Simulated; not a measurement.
# SrCd, PBE: a self-consistent calculation at fixed positions

Program: an electronic-structure code (development build), plane waves with its own PAW datasets. The cell is a known structure type with other elements put in, then strained and with its atoms displaced. It was generated, and needn't be a real material.

## Input

Lengths are in Å, energies in eV and positions fractional. Keys for the starting density, mixing and convergence are left out.

```yaml
crystal:
  lattice:
    - [3.9823, -0.007125, 0.036838]
    - [-0.007125, 3.951075, -0.018563]
    - [0.036838, -0.018563, 3.89422]
  atoms:
    - { symbol: Sr, position: [0.967247, 0.00297, 0.066962] }
    - { symbol: Cd, position: [0.496186, 0.4454, 0.499756] }
kpoints:
  mp_grid: { grid: [5, 5, 5], shift: [0.5, 0.0, 0.5] }
magnetization:
  spin_polarized: false
scf:
  occupations: { method: fermi_dirac }
  lower_state_search: "off"
hamiltonian:
  pseudopotentials: { kind: paw }
  xc: pbe
basis:
  ecutwfc: 420
```

## Result

- Free energy: -11799.1221 eV per cell, -5899.5610 eV per atom (its zero depends on the PAW datasets)
- Energy extrapolated to zero smearing: -11799.0999 eV per cell
- Valence electrons: 30
- k-points at the start of the run: 63
- Spin: not polarised

Electrons near each atom are the smooth valence density's integral over a sphere (radii in Å: Sr 1.40, Cd 1.40). The spheres may overlap, only waves up to 11 Å⁻¹ are summed, and the values aren't ionic charges.

| Atom | Electrons |
|---|---|
| Sr 1 | 8.07 |
| Cd 2 | 18.76 |

Long-wave Fourier components of the smooth valence density, as its integral over the cell times exp(-iG·r), in electrons:

| h k l | d, Å | Re | Im |
|---|---|---|---|
| 1 0 0 | 3.982 | -9.80 | 0.87 |
| 0 1 0 | 3.951 | -8.75 | -5.41 |
| 0 0 1 | 3.894 | -10.2 | -2.48 |
| 1 0 1 | 2.810 | 17.0 | -0.57 |
| 1 -1 0 | 2.809 | 16.3 | -3.09 |
| 1 1 0 | 2.800 | 16.1 | 5.37 |
| 0 1 -1 | 2.786 | 15.9 | 5.91 |
| 0 1 1 | 2.760 | 15.6 | 2.53 |
| 1 0 -1 | 2.758 | 16.0 | 2.69 |
| 1 -1 1 | 2.300 | -7.06 | 2.73 |
| 1 1 1 | 2.280 | -6.85 | -4.56 |
| 1 1 -1 | 2.266 | -7.32 | -2.00 |
| 1 -1 -1 | 2.257 | -7.51 | 5.18 |
| 2 0 0 | 1.991 | 11.3 | 1.34 |

This state isn't known to be the ground state.
